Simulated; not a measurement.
# Ag8Sb6, a composed functional: a self-consistent calculation at fixed positions

Program: an electronic-structure code (development build), plane waves with its own PAW datasets. The cell is a known structure type with other elements put in, at an estimated volume, with no exact symmetry. It was generated, and needn't be a real material.

## Input

Lengths are in Å, energies in eV and positions fractional. Keys for the starting density, mixing and convergence are left out.

```yaml
crystal:
  lattice:
    - [-4.39381292, 4.34220571, 4.44986371]
    - [4.38874439, -4.32237555, 4.42496403]
    - [4.35605343, 4.28461606, -4.43003356]
  atoms:
    - { symbol: Ag, position: [0.160983, 0.15811, 0.166701] }
    - { symbol: Ag, position: [0.869855, 0.503255, 0.013858] }
    - { symbol: Ag, position: [0.495465, 0.988769, 0.3521] }
    - { symbol: Ag, position: [0.012918, 0.85494, 0.499481] }
    - { symbol: Ag, position: [0.343195, 0.503457, 0.010761] }
    - { symbol: Ag, position: [0.638716, 0.646436, 0.678582] }
    - { symbol: Ag, position: [0.016357, 0.3555, 0.511197] }
    - { symbol: Ag, position: [0.507518, 0.002677, 0.870345] }
    - { symbol: Sb, position: [0.218735, 0.596666, 0.36192] }
    - { symbol: Sb, position: [0.344759, 0.22034, 0.58057] }
    - { symbol: Sb, position: [0.759041, 0.884199, 0.125204] }
    - { symbol: Sb, position: [0.102633, 0.748894, 0.842248] }
    - { symbol: Sb, position: [0.642531, 0.368635, 0.267923] }
    - { symbol: Sb, position: [0.867041, 0.111152, 0.737267] }
kpoints:
  mp_grid: { grid: [3, 3, 3], shift: [0.5, 0.5, 0.5] }
magnetization:
  spin_polarized: false
scf:
  occupations: { method: fermi_dirac }
  lower_state_search: "off"
hamiltonian:
  pseudopotentials: { kind: paw }
  xc:
    exchange: { pbe: { weight: 1.0, kappa: 0.803, mu: 0.2683 } }
    correlation: pbesol
basis:
  ecutwfc: 420
```

## Result

- Free energy: -100303.7899 eV per cell, -7164.5564 eV per atom (its zero depends on the PAW datasets)
- Energy extrapolated to zero smearing: -100303.6736 eV per cell
- Valence electrons: 242
- k-points at the start of the run: 14
- Spin: not polarised

Electrons near each atom are the smooth valence density's integral over a sphere (radii in Å: Ag 1.40, Sb 1.40). The spheres may overlap, only waves up to 11 Å⁻¹ are summed, and the values aren't ionic charges.

| Atom | Electrons |
|---|---|
| Ag 1 | 18.05 |
| Ag 2 | 18.01 |
| Ag 3 | 18.00 |
| Ag 4 | 18.06 |
| Ag 5 | 17.92 |
| Ag 6 | 17.99 |
| Ag 7 | 18.07 |
| Ag 8 | 18.00 |
| Sb 9 | 13.06 |
| Sb 10 | 13.06 |
| Sb 11 | 13.03 |
| Sb 12 | 13.00 |
| Sb 13 | 12.98 |
| Sb 14 | 12.99 |

Long-wave Fourier components of the smooth valence density, as its integral over the cell times exp(-iG·r), in electrons:

| h k l | d, Å | Re | Im |
|---|---|---|---|
| 1 0 -1 | 6.232 | 0.59 | 6.17 |
| 0 1 0 | 6.225 | 1.36 | -0.66 |
| 1 0 0 | 6.200 | 7.09 | -4.56 |
| 0 1 -1 | 6.172 | 4.85 | 3.72 |
| 1 -1 0 | 6.168 | -2.34 | 2.54 |
| 0 0 1 | 6.115 | -3.34 | -4.02 |
| 1 1 -1 | 4.437 | -4.46 | -2.30 |
| 1 -1 -1 | 4.372 | -1.21 | 1.72 |
| 1 -1 1 | 4.313 | -3.49 | 6.12 |
| 2 0 -1 | 3.609 | -17.9 | 1.18 |
| 1 1 0 | 3.595 | -24.7 | 4.63 |
| 0 2 -1 | 3.595 | 12.7 | 1.16 |
| 1 1 -2 | 3.587 | 8.09 | 7.61 |
| 2 -1 -1 | 3.585 | 19.2 | 5.80 |

This state isn't known to be the ground state.
